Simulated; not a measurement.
# Fe2Cl2O2, PBE0: a self-consistent calculation at fixed positions

Program: an electronic-structure code (development build), plane waves with its own PAW datasets. The cell is strained, with displaced atoms. It was generated, and needn't be a real material.

## Input

Lengths are in Å, energies in eV and positions fractional. Keys for the starting density, mixing and convergence are left out.

```yaml
crystal:
  lattice:
    - [3.851385, -0.016392, -0.119901]
    - [-0.03344, 7.696478, -0.237163]
    - [-0.105512, -0.102306, 3.383539]
  atoms:
    - { symbol: Fe, position: [0.974278, 0.112986, 0.508329], spin: 4.0 }
    - { symbol: Fe, position: [0.51795, 0.880954, 0.996341], spin: 4.0 }
    - { symbol: Cl, position: [0.039098, 0.295431, 0.06319] }
    - { symbol: Cl, position: [0.506361, 0.700414, 0.470475] }
    - { symbol: O, position: [0.018868, 0.893146, 0.972331] }
    - { symbol: O, position: [0.516219, 0.096127, 0.485715] }
kpoints:
  mp_grid: { grid: [3, 1, 3], shift: [0, 0, 0] }
magnetization:
  spin_polarized: true
scf:
  occupations: { method: gaussian, width: 0.0127 }
hamiltonian:
  pseudopotentials: { kind: paw }
  xc: pbe0
total_charge: -2
basis:
  ecutwfc: 420
```

## Result

The hybrid ran on the mesh above. Its free energy and density were then corrected to a 5×3×5 mesh, by adding the change that a PBE run showed between the two meshes.

- Free energy: -12241.6650 eV per cell, -2040.2775 eV per atom (its zero depends on the PAW datasets)
- Valence electrons: 60
- k-points at the start of the run: 5
- Spin: collinear
- Total spin moment of the cell: about 7.7 μB

Electrons near each atom are the smooth valence density's integral over a sphere (radii in Å: Fe 1.40, Cl 1.28, O 0.95). The spheres may overlap, only waves up to 11 Å⁻¹ are summed, and the values aren't ionic charges. The spin moments are the program's own, from other spheres that don't overlap.

| Atom | Electrons | Spin moment, μB |
|---|---|---|
| Fe 1 | 16.33 | 3.05 |
| Fe 2 | 16.18 | 3.23 |
| Cl 3 | 6.56 | 0.09 |
| Cl 4 | 6.58 | 0.09 |
| O 5 | 5.80 | 0.27 |
| O 6 | 5.83 | 0.27 |

Long-wave Fourier components of the smooth valence density, as its integral over the cell times exp(-iG·r), in electrons:

| h k l | d, Å | Re | Im |
|---|---|---|---|
| 0 1 0 | 7.685 | 28.0 | 0.70 |
| 1 0 0 | 3.846 | -0.21 | 2.48 |
| 0 2 0 | 3.843 | -1.97 | 0.10 |
| 1 -1 0 | 3.455 | 0.33 | 20.9 |
| 1 1 0 | 3.423 | 0.07 | -15.4 |
| 0 0 1 | 3.374 | -0.30 | -1.07 |
| 0 1 -1 | 3.162 | 0.94 | 12.5 |
| 0 1 1 | 3.022 | -1.57 | 15.6 |
| 1 -2 0 | 2.734 | -1.66 | 10.6 |
| 1 2 0 | 2.703 | 2.11 | -8.75 |
| 1 0 -1 | 2.619 | -7.02 | -3.01 |
| 0 2 -1 | 2.616 | -0.81 | 30.2 |
| 0 3 0 | 2.562 | -10.4 | -0.79 |
| 1 1 -1 | 2.510 | -11.4 | -2.37 |

This state isn't known to be the ground state. A hybrid can settle in a wrong state on a partly filled d or f shell, so these values are doubtful.
